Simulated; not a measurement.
# Mn4Ge4Y4, PBE: a self-consistent calculation at fixed positions

Program: an electronic-structure code (development build), plane waves with its own PAW datasets. The cell is a slab in vacuum. It was generated, and needn't be a real material.

## Input

Lengths are in Å, energies in eV and positions fractional. Keys for the starting density, mixing and convergence are left out.

```yaml
crystal:
  lattice:
    - [7.117861, 0.0, 0.0]
    - [-0.024313, -7.934609, 0.0]
    - [0.0, 0.0, 14.626797]
  atoms:
    - { symbol: Mn, position: [0.141619, 0.073573, 0.076015] }
    - { symbol: Mn, position: [0.350971, 0.576669, 0.221328] }
    - { symbol: Mn, position: [0.650477, 0.496359, 0.078612] }
    - { symbol: Mn, position: [0.795419, 0.956203, 0.227588] }
    - { symbol: Ge, position: [0.28055, 0.38553, 0.063375] }
    - { symbol: Ge, position: [0.220791, 0.857229, 0.21353] }
    - { symbol: Ge, position: [0.762863, 0.114097, 0.080785] }
    - { symbol: Ge, position: [0.741444, 0.659163, 0.215914] }
    - { symbol: "Y", position: [0.017383, 0.728878, 0.076794] }
    - { symbol: "Y", position: [0.471017, 0.203728, 0.217379] }
    - { symbol: "Y", position: [0.519206, 0.827597, 0.092984] }
    - { symbol: "Y", position: [0.959396, 0.31759, 0.216564] }
kpoints:
  mp_grid: { grid: [3, 3, 1], shift: [0.0, 0.5, 0.0] }
magnetization:
  spin_polarized: false
scf:
  occupations: { method: fermi_dirac }
  lower_state_search: "off"
hamiltonian:
  pseudopotentials: { kind: paw }
  xc: pbe
basis:
  ecutwfc: 420
```

## Result

- Free energy: -48159.8545 eV per cell, -4013.3212 eV per atom (its zero depends on the PAW datasets)
- Energy extrapolated to zero smearing: -48159.4403 eV per cell
- Valence electrons: 160
- k-points at the start of the run: 5
- Spin: not polarised

Electrons near each atom are the smooth valence density's integral over a sphere (radii in Å: Mn 1.40, Ge 1.40, Y 1.40). The spheres may overlap, only waves up to 11 Å⁻¹ are summed, and the values aren't ionic charges.

| Atom | Electrons |
|---|---|
| Mn 1 | 14.18 |
| Mn 2 | 14.17 |
| Mn 3 | 14.19 |
| Mn 4 | 14.33 |
| Ge 5 | 12.74 |
| Ge 6 | 13.00 |
| Ge 7 | 12.92 |
| Ge 8 | 13.06 |
| Y 9 | 8.90 |
| Y 10 | 8.82 |
| Y 11 | 9.01 |
| Y 12 | 8.78 |

Long-wave Fourier components of the smooth valence density, as the integral over the cell of the density times exp(-iG·r), in electrons:

| h k l | d, Å | Re | Im |
|---|---|---|---|
| 0 0 1 | 14.627 | 84.0 | -113 |
| 0 1 0 | 7.935 | 2.80 | 7.93 |
| 0 0 2 | 7.313 | -26.5 | -87.8 |
| 1 0 0 | 7.118 | -3.70 | 3.84 |
| 0 1 1 | 6.974 | 12.9 | -6.62 |
| 0 1 -1 | 6.974 | -11.5 | -0.62 |
| 1 0 1 | 6.400 | 4.06 | 3.64 |
| 1 0 -1 | 6.400 | -5.72 | -3.98 |
| 0 1 2 | 5.378 | -1.02 | -21.2 |
| 0 1 -2 | 5.378 | -3.57 | -16.9 |
| 1 -1 0 | 5.306 | 22.5 | 7.95 |
| 1 1 0 | 5.290 | 16.2 | 2.49 |
| 1 0 2 | 5.101 | 5.63 | -2.89 |
| 1 0 -2 | 5.101 | 1.08 | -7.37 |

This state isn't known to be the ground state. Spin polarisation was switched off, and a magnetic state may lie much lower.
